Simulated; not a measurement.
# K2OsO2Cl4, PBE: a self-consistent calculation at fixed positions

Program: an electronic-structure code (development build), plane waves with its own PAW datasets. The cell is strained, with displaced atoms. It was generated, and needn't be a real material.

## Input

Lengths are in Å, energies in eV and positions fractional. Keys for the starting density, mixing and convergence are left out.

```yaml
crystal:
  lattice:
    - [-3.567953, 3.569991, 4.430881]
    - [3.549417, -3.552713, 4.402274]
    - [3.604541, 3.589301, -4.41708]
  atoms:
    - { symbol: K, position: [0.746014, 0.242031, 0.49527] }
    - { symbol: K, position: [0.251958, 0.753838, 0.487173] }
    - { symbol: Os, position: [0.010818, 0.00462, 0.015322] }
    - { symbol: O, position: [0.198427, 0.200424, 0.991325] }
    - { symbol: O, position: [0.807575, 0.793518, 0.992139] }
    - { symbol: Cl, position: [0.219003, 0.234832, 0.468359] }
    - { symbol: Cl, position: [0.236702, 0.748358, 0.985015] }
    - { symbol: Cl, position: [0.777526, 0.765497, 0.53133] }
    - { symbol: Cl, position: [0.748828, 0.242017, 0.989496] }
kpoints:
  mp_grid: { grid: [3, 3, 4], shift: [0.0, 0.5, 0.5] }
magnetization:
  spin_polarized: false
scf:
  occupations: { method: fermi_dirac }
  lower_state_search: "off"
hamiltonian:
  pseudopotentials: { kind: paw }
  xc: pbe
basis:
  ecutwfc: 420
```

## Result

- Free energy: -19919.5644 eV per cell, -2213.2849 eV per atom (its zero depends on the PAW datasets)
- Energy extrapolated to zero smearing: -19919.5641 eV per cell
- Valence electrons: 74
- k-points at the start of the run: 18
- Spin: not polarised

Electrons near each atom are the smooth valence density's integral over a sphere (radii in Å: K 1.40, Os 1.40, O 0.95, Cl 1.28). The spheres may overlap, only waves up to 11 Å⁻¹ are summed, and the values aren't ionic charges.

| Atom | Electrons |
|---|---|
| K 1 | 7.79 |
| K 2 | 7.79 |
| Os 3 | 15.64 |
| O 4 | 5.59 |
| O 5 | 5.67 |
| Cl 6 | 6.29 |
| Cl 7 | 6.22 |
| Cl 8 | 6.23 |
| Cl 9 | 6.19 |

Long-wave Fourier components of the smooth valence density, as its integral over the cell times exp(-iG·r), in electrons:

| h k l | d, Å | Re | Im |
|---|---|---|---|
| 1 0 0 | 5.572 | 19.0 | -0.88 |
| 1 0 -1 | 5.571 | 17.8 | 0.01 |
| 0 1 -1 | 5.551 | 16.8 | 0.70 |
| 0 1 0 | 5.548 | 18.1 | -0.30 |
| 0 0 1 | 5.086 | 9.68 | -0.54 |
| 1 -1 0 | 5.035 | 9.45 | -0.85 |
| 1 1 -1 | 4.417 | 10.8 | 0.94 |
| 1 -1 1 | 3.579 | 14.5 | -1.63 |
| 1 -1 -1 | 3.577 | 14.2 | -0.53 |
| 1 1 -2 | 3.335 | 13.0 | 0.02 |
| 1 1 0 | 3.334 | 13.3 | -0.25 |
| 2 0 -1 | 3.329 | 13.3 | -0.14 |
| 0 2 -1 | 3.311 | 12.7 | 0.30 |
| 1 0 1 | 3.022 | 9.32 | -1.37 |

This state isn't known to be the ground state.
